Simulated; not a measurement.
# Nd2O2Cl2, a composed functional: a self-consistent calculation at fixed positions

Program: an electronic-structure code (development build), plane waves with its own PAW datasets. The cell matches entry 9009173 of the Crystallography Open Database, at 1.006 times its volume per atom.

## Input

Lengths are in Å, energies in eV and positions fractional. Keys for the starting density, mixing and convergence are left out.

```yaml
crystal:
  lattice:
    - [4.025946, 0.0, 0.0]
    - [0.0, 4.025946, 0.0]
    - [0.0, 0.0, 6.795413]
  atoms:
    - { symbol: Nd, position: [0.0, 0.5, 0.18], spin: 3.0 }
    - { symbol: Nd, position: [0.5, 0.0, 0.82], spin: -3.0 }
    - { symbol: O, position: [0.0, 0.0, 0.0] }
    - { symbol: O, position: [0.5, 0.5, 0.0] }
    - { symbol: Cl, position: [0.0, 0.5, 0.64] }
    - { symbol: Cl, position: [0.5, 0.0, 0.36] }
kpoints:
  mp_grid: { grid: [3, 3, 2], shift: [0, 0, 0] }
magnetization:
  spin_polarized: true
scf:
  occupations: { method: fermi_dirac }
hamiltonian:
  pseudopotentials: { kind: paw }
  xc: { preset: r2scan0, exx: 0.343 }
basis:
  ecutwfc: 500
```

## Result

The hybrid ran on the mesh above. Its free energy and density were then corrected to a 5×5×3 mesh, by adding the change that an r2SCAN run showed between the two meshes.

- Free energy: -18004.9814 eV per cell, -3000.8302 eV per atom (its zero depends on the PAW datasets)
- Valence electrons: 54
- Spin: collinear
- Total spin moment of the cell: about 0.0 μB

Electrons near each atom are the smooth valence density's integral over a sphere (radii in Å: Nd 1.40, O 0.95, Cl 1.28). The spheres may overlap, only waves up to 11 Å⁻¹ are summed, and the values aren't ionic charges. The spin moments are the program's own, from other spheres that don't overlap.

| Atom | Electrons | Spin moment, μB |
|---|---|---|
| Nd 1 | 11.39 | 2.92 |
| Nd 2 | 11.39 | -2.92 |
| O 3 | 5.79 | 0.00 |
| O 4 | 5.79 | 0.00 |
| Cl 5 | 6.30 | 0.00 |
| Cl 6 | 6.30 | 0.00 |

Long-wave Fourier components of the smooth valence density, as its integral over the cell times exp(-iG·r), in electrons:

| h k l | d, Å | Re | Im |
|---|---|---|---|
| 0 0 1 | 6.795 | 13.7 | 0.00 |
| 0 1 1 | 3.464 | 0.00 | 7.23 |
| 0 1 -1 | 3.464 | 0.00 | -7.23 |
| 1 0 1 | 3.464 | 0.00 | -7.23 |
| 1 0 -1 | 3.464 | 0.00 | 7.23 |
| 0 0 2 | 3.398 | -1.06 | 0.00 |
| 1 1 0 | 2.847 | -9.79 | 0.00 |
| 1 -1 0 | 2.847 | -9.79 | 0.00 |
| 1 1 1 | 2.626 | 7.44 | 0.00 |
| 1 1 -1 | 2.626 | 7.45 | 0.00 |
| 1 -1 1 | 2.626 | 7.45 | 0.00 |
| 1 -1 -1 | 2.626 | 7.44 | 0.00 |
| 0 1 2 | 2.597 | 0.00 | 13.7 |
| 0 1 -2 | 2.597 | 0.00 | -13.7 |

This state isn't known to be the ground state. A hybrid can settle in a wrong state on a partly filled d or f shell, so these values are doubtful.
